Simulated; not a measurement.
# Lu2P2F8, r2SCAN: a self-consistent calculation at fixed positions

Program: an electronic-structure code (development build), plane waves with its own PAW datasets. The cell is a known structure type with other elements put in, at an estimated volume. It was generated, and needn't be a real material.

## Input

Lengths are in Å, energies in eV and positions fractional. Keys for the starting density, mixing and convergence are left out.

```yaml
crystal:
  lattice:
    - [-3.568231, 3.568231, 3.130622]
    - [3.568231, -3.568231, 3.130622]
    - [3.568231, 3.568231, -3.130622]
  atoms:
    - { symbol: Lu, position: [0.875, 0.125, 0.75] }
    - { symbol: Lu, position: [0.125, 0.875, 0.25] }
    - { symbol: P, position: [0.625, 0.375, 0.25] }
    - { symbol: P, position: [0.375, 0.625, 0.75] }
    - { symbol: F, position: [0.6435, 0.216, 0.4275] }
    - { symbol: F, position: [0.216, 0.2885, 0.5725] }
    - { symbol: F, position: [0.2885, 0.216, 0.0725] }
    - { symbol: F, position: [0.216, 0.6435, 0.9275] }
    - { symbol: F, position: [0.3565, 0.784, 0.5725] }
    - { symbol: F, position: [0.784, 0.3565, 0.0725] }
    - { symbol: F, position: [0.7115, 0.784, 0.9275] }
    - { symbol: F, position: [0.784, 0.7115, 0.4275] }
kpoints:
  mp_grid: { grid: [4, 4, 4], shift: [0.5, 0.5, 0.5] }
magnetization:
  spin_polarized: false
scf:
  occupations: { method: fermi_dirac }
  lower_state_search: "off"
hamiltonian:
  pseudopotentials: { kind: paw }
  xc: r2scan
basis:
  ecutwfc: 500
```

## Result

- Free energy: -37470.6484 eV per cell, -3122.5540 eV per atom (its zero depends on the PAW datasets)
- Energy extrapolated to zero smearing: -37470.4811 eV per cell
- Valence electrons: 116
- k-points at the start of the run: 11
- Spin: not polarised

Electrons near each atom are the smooth valence density's integral over a sphere (radii in Å: Lu 1.40, P 1.39, F 0.96). The spheres may overlap, only waves up to 11 Å⁻¹ are summed, and the values aren't ionic charges.

| Atom | Electrons |
|---|---|
| Lu 1 | 22.91 |
| Lu 2 | 22.91 |
| P 3 | 8.85 |
| P 4 | 8.85 |
| F 5 | 6.88 |
| F 6 | 6.88 |
| F 7 | 6.88 |
| F 8 | 6.88 |
| F 9 | 6.88 |
| F 10 | 6.88 |
| F 11 | 6.88 |
| F 12 | 6.88 |

Long-wave Fourier components of the smooth valence density, as its integral over the cell times exp(-iG·r), in electrons:

| h k l | d, Å | Re | Im |
|---|---|---|---|
| 0 1 0 | 4.707 | 19.6 | 0.00 |
| 0 1 -1 | 4.707 | -19.6 | 0.00 |
| 1 0 0 | 4.707 | 19.6 | 0.00 |
| 1 0 -1 | 4.707 | 19.6 | 0.00 |
| 1 -1 -1 | 3.568 | 50.8 | 0.00 |
| 1 -1 1 | 3.568 | -50.8 | 0.00 |
| 0 1 1 | 2.843 | 9.88 | 0.00 |
| 0 1 -2 | 2.843 | -9.88 | 0.00 |
| 1 0 1 | 2.843 | -9.88 | 0.00 |
| 1 0 -2 | 2.843 | -9.88 | 0.00 |
| 1 -2 0 | 2.843 | -9.88 | 0.00 |
| 1 -2 1 | 2.843 | -9.88 | 0.00 |
| 2 -1 0 | 2.843 | -9.88 | 0.00 |
| 2 -1 -1 | 2.843 | 9.88 | 0.00 |

This state isn't known to be the ground state.
